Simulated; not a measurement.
# Co2Dy2Si4, PBE: a self-consistent calculation at fixed positions

Program: an electronic-structure code (development build), plane waves with its own PAW datasets. The cell matches entry 1541018 of the Crystallography Open Database, at 1.018 times its volume per atom.

## Input

Lengths are in Å, energies in eV and positions fractional. Keys for the starting density, mixing and convergence are left out.

```yaml
crystal:
  lattice:
    - [2.00605432, 8.16154244, 0.0]
    - [2.00605432, -8.16154244, 0.0]
    - [0.0, 0.0, -3.96583055]
  atoms:
    - { symbol: Co, position: [0.66, 0.34, 0.25] }
    - { symbol: Co, position: [0.34, 0.66, 0.75] }
    - { symbol: Dy, position: [0.102, 0.898, 0.75] }
    - { symbol: Dy, position: [0.898, 0.102, 0.25] }
    - { symbol: Si, position: [0.473, 0.527, 0.75] }
    - { symbol: Si, position: [0.527, 0.473, 0.25] }
    - { symbol: Si, position: [0.252, 0.748, 0.25] }
    - { symbol: Si, position: [0.748, 0.252, 0.75] }
kpoints:
  mp_grid: { grid: [5, 5, 5], shift: [0.0, 0.0, 0.5] }
magnetization:
  spin_polarized: true
scf:
  occupations: { method: fermi_dirac }
hamiltonian:
  pseudopotentials: { kind: paw }
  xc: pbe
basis:
  ecutwfc: 420
```

## Result

- Free energy: -34010.6547 eV per cell, -4251.3318 eV per atom (its zero depends on the PAW datasets)
- Energy extrapolated to zero smearing: -34010.4470 eV per cell
- Valence electrons: 90
- k-points at the start of the run: 27
- Spin: collinear
- Total spin moment of the cell: about 10.0 μB

Electrons near each atom are the smooth valence density's integral over a sphere (radii in Å: Co 1.39, Dy 1.40, Si 1.40). The spheres may overlap, only waves up to 11 Å⁻¹ are summed, and the values aren't ionic charges. The spin moments are the program's own, from other spheres that don't overlap.

| Atom | Electrons | Spin moment, μB |
|---|---|---|
| Co 1 | 17.02 | 0.20 |
| Co 2 | 17.02 | 0.20 |
| Dy 3 | 17.86 | 4.76 |
| Dy 4 | 17.86 | 4.76 |
| Si 5 | 4.07 | 0.00 |
| Si 6 | 4.07 | 0.00 |
| Si 7 | 3.44 | -0.01 |
| Si 8 | 3.44 | -0.01 |

Long-wave Fourier components of the smooth valence density, as its integral over the cell times exp(-iG·r), in electrons:

| h k l | d, Å | Re | Im |
|---|---|---|---|
| 1 -1 0 | 8.162 | -3.63 | 0.00 |
| 2 -2 0 | 4.081 | -36.5 | 0.00 |
| 0 1 0 | 3.896 | 4.61 | 0.00 |
| 1 0 0 | 3.896 | 4.61 | 0.00 |
| 1 -1 1 | 3.567 | 1.11 | 0.00 |
| 1 -1 -1 | 3.567 | -1.11 | 0.00 |
| 1 -2 0 | 3.229 | 14.7 | 0.00 |
| 2 -1 0 | 3.229 | 14.7 | 0.00 |
| 2 -2 1 | 2.844 | 30.9 | 0.00 |
| 2 -2 -1 | 2.844 | -30.9 | 0.00 |
| 0 1 1 | 2.779 | -33.2 | 0.00 |
| 0 1 -1 | 2.779 | 33.2 | 0.00 |
| 1 0 1 | 2.779 | 33.2 | 0.00 |
| 1 0 -1 | 2.779 | -33.2 | 0.00 |

This state isn't known to be the ground state. An open f shell has many self-consistent states, and a run often ends in a higher one.
